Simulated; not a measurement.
# I6Cs2Sn, PBE: a self-consistent calculation at fixed positions

Program: an electronic-structure code (development build), plane waves with its own PAW datasets. The cell is strained, with displaced atoms. It was generated, and needn't be a real material.

## Input

Lengths are in Å, energies in eV and positions fractional. Keys for the starting density, mixing and convergence are left out.

```yaml
crystal:
  lattice:
    - [-0.014487, 5.740074, 5.706807]
    - [5.673057, 0.017203, 5.675117]
    - [5.712301, 5.747628, -0.022041]
  atoms:
    - { symbol: I, position: [0.765267, 0.233792, 0.231064] }
    - { symbol: I, position: [0.242928, 0.789588, 0.214632] }
    - { symbol: I, position: [0.236728, 0.775419, 0.774767] }
    - { symbol: I, position: [0.737194, 0.25153, 0.733881] }
    - { symbol: I, position: [0.239302, 0.233621, 0.739594] }
    - { symbol: I, position: [0.747133, 0.775462, 0.235035] }
    - { symbol: Cs, position: [0.263884, 0.212484, 0.26135] }
    - { symbol: Cs, position: [0.769136, 0.735702, 0.762288] }
    - { symbol: Sn, position: [4.1e-05, 0.980733, 0.01578] }
kpoints:
  mp_grid: { grid: [3, 3, 3], shift: [0.5, 0.0, 0.0] }
magnetization:
  spin_polarized: false
scf:
  occupations: { method: fermi_dirac }
  lower_state_search: "off"
hamiltonian:
  pseudopotentials: { kind: paw }
  xc: pbe
basis:
  ecutwfc: 420
```

## Result

- Free energy: -62449.5953 eV per cell, -6938.8439 eV per atom (its zero depends on the PAW datasets)
- Energy extrapolated to zero smearing: -62449.5935 eV per cell
- Valence electrons: 134
- k-points at the start of the run: 14
- Spin: not polarised

Electrons near each atom are the smooth valence density's integral over a sphere (radii in Å: I 1.40, Cs 1.40, Sn 1.40). The spheres may overlap, only waves up to 11 Å⁻¹ are summed, and the values aren't ionic charges.

| Atom | Electrons |
|---|---|
| I 1 | 15.16 |
| I 2 | 15.22 |
| I 3 | 15.22 |
| I 4 | 15.11 |
| I 5 | 15.15 |
| I 6 | 15.18 |
| Cs 7 | 6.69 |
| Cs 8 | 6.69 |
| Sn 9 | 12.48 |

Long-wave Fourier components of the smooth valence density, as its integral over the cell times exp(-iG·r), in electrons:

| h k l | d, Å | Re | Im |
|---|---|---|---|
| 0 0 1 | 6.623 | 18.5 | -0.77 |
| 1 0 0 | 6.611 | 15.2 | 0.00 |
| 1 1 1 | 6.588 | 18.1 | 0.20 |
| 0 1 0 | 6.562 | 24.4 | 0.72 |
| 1 0 1 | 5.735 | 28.4 | -2.53 |
| 1 1 0 | 5.702 | 27.8 | -2.66 |
| 0 1 1 | 5.700 | 28.7 | 2.87 |
| 1 1 2 | 4.052 | -4.36 | -2.03 |
| 1 0 -1 | 4.050 | -5.36 | -1.12 |
| 2 1 1 | 4.047 | -5.16 | -9.68 |
| 0 1 -1 | 4.040 | -4.50 | 13.9 |
| 1 -1 0 | 4.034 | -5.23 | -7.23 |
| 1 2 1 | 4.012 | -4.32 | 2.33 |
| 1 0 2 | 3.460 | 10.8 | -2.79 |

This state isn't known to be the ground state.
